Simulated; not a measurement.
# ScAg, HSE06 with spin-orbit coupling: a self-consistent calculation at fixed positions

Program: an electronic-structure code (development build), plane waves with its own PAW datasets. The cell is a known structure type with other elements put in, then strained and with its atoms displaced. It was generated, and needn't be a real material.

## Input

Lengths are in Å, energies in eV and positions fractional. Keys for the starting density, mixing and convergence are left out.

```yaml
crystal:
  lattice:
    - [0.007022, 2.697082, 2.692768]
    - [2.661025, 0.018229, 2.681561]
    - [2.665515, 2.690365, 0.013739]
  atoms:
    - { symbol: Sc, position: [0.538587, 0.458765, 0.485234] }
    - { symbol: Ag, position: [0.966998, 0.000469, 0.009601] }
kpoints:
  mp_grid: { grid: [4, 4, 4], shift: [0, 0, 0] }
magnetization:
  noncollinear: true
  spin_orbit: true
scf:
  occupations: { method: methfessel_paxton, width: 0.1122 }
hamiltonian:
  pseudopotentials: { kind: paw_fr }
  xc: hse06
basis:
  ecutwfc: 420
```

## Result

The hybrid ran on the mesh above. Its free energy and density were then corrected to a 6×6×6 mesh, by adding the change that a PBE run showed between the two meshes.

- Free energy: -9727.9837 eV per cell, -4863.9919 eV per atom (its zero depends on the PAW datasets)
- Valence electrons: 30
- k-points at the start of the run: 36
- Spin: spinor wavefunctions, with every site's spin moment under 0.01 μB

Electrons near each atom are the smooth valence density's integral over a sphere (radii in Å: Sc 1.40, Ag 1.40). The spheres may overlap, only waves up to 11 Å⁻¹ are summed, and the values aren't ionic charges.

| Atom | Electrons |
|---|---|
| Sc 1 | 9.61 |
| Ag 2 | 18.42 |

Long-wave Fourier components of the smooth valence density, as its integral over the cell times exp(-iG·r), in electrons:

| h k l | d, Å | Re | Im |
|---|---|---|---|
| 1 1 1 | 3.103 | 6.42 | 1.16 |
| 1 0 0 | 3.093 | 6.41 | 4.23 |
| 0 0 1 | 3.083 | 6.50 | -1.38 |
| 0 1 0 | 3.076 | 6.70 | -1.69 |
| 1 0 1 | 2.684 | 16.9 | 0.86 |
| 1 1 0 | 2.680 | 16.8 | 2.43 |
| 0 1 1 | 2.660 | 16.6 | 1.17 |
| 2 1 1 | 1.906 | 11.1 | 2.17 |
| 1 1 2 | 1.893 | 11.4 | 1.40 |
| 1 2 1 | 1.889 | 11.1 | 2.43 |
| 0 1 -1 | 1.888 | 11.4 | 1.06 |
| 1 0 -1 | 1.887 | 10.9 | 0.80 |
| 1 -1 0 | 1.885 | 10.7 | -0.20 |
| 2 1 2 | 1.623 | 2.77 | 1.78 |

This state isn't known to be the ground state.
